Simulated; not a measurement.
# In4Sr2As4, PBE: a self-consistent calculation at fixed positions

Program: an electronic-structure code (development build), plane waves with its own PAW datasets. The cell is strained, with displaced atoms. It was generated, and needn't be a real material.

## Input

Lengths are in Å, energies in eV and positions fractional. Keys for the starting density, mixing and convergence are left out.

```yaml
crystal:
  lattice:
    - [2.193272, 3.73753, 0.032628]
    - [-2.16196, 3.719452, 0.051408]
    - [-0.080549, 0.208106, 18.111685]
  atoms:
    - { symbol: In, position: [0.355881, 0.271272, 0.170454] }
    - { symbol: In, position: [0.685527, 0.607354, 0.682485] }
    - { symbol: In, position: [0.307379, 0.35629, 0.326677] }
    - { symbol: In, position: [0.678297, 0.641267, 0.831903] }
    - { symbol: Sr, position: [0.961633, 0.007447, 0.004274] }
    - { symbol: Sr, position: [0.060062, 0.967868, 0.508937] }
    - { symbol: As, position: [0.356945, 0.301218, 0.604043] }
    - { symbol: As, position: [0.613885, 0.692846, 0.108826] }
    - { symbol: As, position: [0.398781, 0.283812, 0.888752] }
    - { symbol: As, position: [0.663457, 0.675823, 0.397556] }
kpoints:
  mp_grid: { grid: [5, 5, 1], shift: [0.0, 0.5, 0.0] }
magnetization:
  spin_polarized: false
scf:
  occupations: { method: fermi_dirac }
  lower_state_search: "off"
hamiltonian:
  pseudopotentials: { kind: paw }
  xc: pbe
basis:
  ecutwfc: 420
```

## Result

- Free energy: -48909.7002 eV per cell, -4890.9700 eV per atom (its zero depends on the PAW datasets)
- Energy extrapolated to zero smearing: -48909.6935 eV per cell
- Valence electrons: 132
- k-points at the start of the run: 13
- Spin: not polarised

Electrons near each atom are the smooth valence density's integral over a sphere (radii in Å: In 1.40, Sr 1.40, As 1.40). The spheres may overlap, only waves up to 11 Å⁻¹ are summed, and the values aren't ionic charges.

| Atom | Electrons |
|---|---|
| In 1 | 11.48 |
| In 2 | 11.38 |
| In 3 | 11.38 |
| In 4 | 11.51 |
| Sr 5 | 8.04 |
| Sr 6 | 8.06 |
| As 7 | 14.07 |
| As 8 | 14.17 |
| As 9 | 14.14 |
| As 10 | 14.03 |

Long-wave Fourier components of the smooth valence density, as the integral over the cell of the density times exp(-iG·r), in electrons:

| h k l | d, Å | Re | Im |
|---|---|---|---|
| 0 0 1 | 18.108 | 0.43 | 0.80 |
| 0 0 2 | 9.054 | 3.19 | -0.43 |
| 0 0 3 | 6.036 | -3.53 | -1.13 |
| 0 0 4 | 4.527 | -44.4 | -1.73 |
| 1 0 0 | 3.774 | -36.3 | 1.68 |
| 0 1 0 | 3.747 | -23.2 | -3.57 |
| 1 1 0 | 3.728 | -26.8 | -2.90 |
| 1 0 1 | 3.698 | -12.0 | 4.39 |
| 1 0 -1 | 3.692 | 2.47 | 4.52 |
| 0 1 1 | 3.683 | 5.97 | -4.30 |
| 1 1 1 | 3.668 | 3.30 | 4.53 |
| 0 1 -1 | 3.655 | 2.34 | 2.11 |
| 1 1 -1 | 3.635 | -0.55 | -2.53 |
| 0 0 5 | 3.622 | -2.12 | 0.97 |

This state isn't known to be the ground state.
